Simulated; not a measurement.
# NbN, a composed functional: a self-consistent calculation at fixed positions

Program: an electronic-structure code (development build), plane waves with its own PAW datasets. The cell matches entry 1011319 of the Crystallography Open Database, at 1.045 times its volume per atom.

## Input

Lengths are in Å, energies in eV and positions fractional. Keys for the starting density, mixing and convergence are left out.

```yaml
crystal:
  lattice:
    - [0.0, 2.23737251, 2.23737251]
    - [2.23737251, 0.0, 2.23737251]
    - [2.23737251, 2.23737251, 0.0]
  atoms:
    - { symbol: Nb, position: [0.0, 0.0, 0.0] }
    - { symbol: "N", position: [0.5, 0.5, 0.5] }
kpoints:
  mp_grid: { grid: [7, 7, 7], shift: [0.0, 0.0, 0.0] }
magnetization:
  spin_polarized: false
scf:
  occupations: { method: fermi_dirac, width: 0.0886 }
  lower_state_search: "off"
hamiltonian:
  pseudopotentials: { kind: paw }
  xc: { exchange: { rpbe: 0.65, rpw86: 0.35 }, correlation: pbe }
basis:
  ecutwfc: 420
```

## Result

- Free energy: -4959.1562 eV per cell, -2479.5781 eV per atom (its zero depends on the PAW datasets)
- Energy extrapolated to zero smearing: -4959.1428 eV per cell
- Valence electrons: 18
- k-points at the start of the run: 20
- Spin: not polarised

Electrons near each atom are the smooth valence density's integral over a sphere (radii in Å: Nb 1.40, N 1.02). The spheres may overlap, only waves up to 11 Å⁻¹ are summed, and the values aren't ionic charges.

| Atom | Electrons |
|---|---|
| Nb 1 | 11.58 |
| N 2 | 5.02 |

Long-wave Fourier components of the smooth valence density, as its integral over the cell times exp(-iG·r), in electrons:

| h k l | d, Å | Re | Im |
|---|---|---|---|
| 0 0 1 | 2.583 | 2.66 | 0.00 |
| 0 1 0 | 2.583 | 2.66 | 0.00 |
| 1 0 0 | 2.583 | 2.66 | 0.00 |
| 1 1 1 | 2.583 | 2.66 | 0.00 |
| 0 1 1 | 2.237 | 7.02 | 0.00 |
| 1 0 1 | 2.237 | 7.02 | 0.00 |
| 1 1 0 | 2.237 | 7.02 | 0.00 |
| 0 1 -1 | 1.582 | 3.34 | 0.00 |
| 1 0 -1 | 1.582 | 3.34 | 0.00 |
| 1 1 2 | 1.582 | 3.34 | 0.00 |
| 1 -1 0 | 1.582 | 3.34 | 0.00 |
| 1 2 1 | 1.582 | 3.34 | 0.00 |
| 2 1 1 | 1.582 | 3.34 | 0.00 |
| 0 1 2 | 1.349 | 0.47 | 0.00 |

This state isn't known to be the ground state.
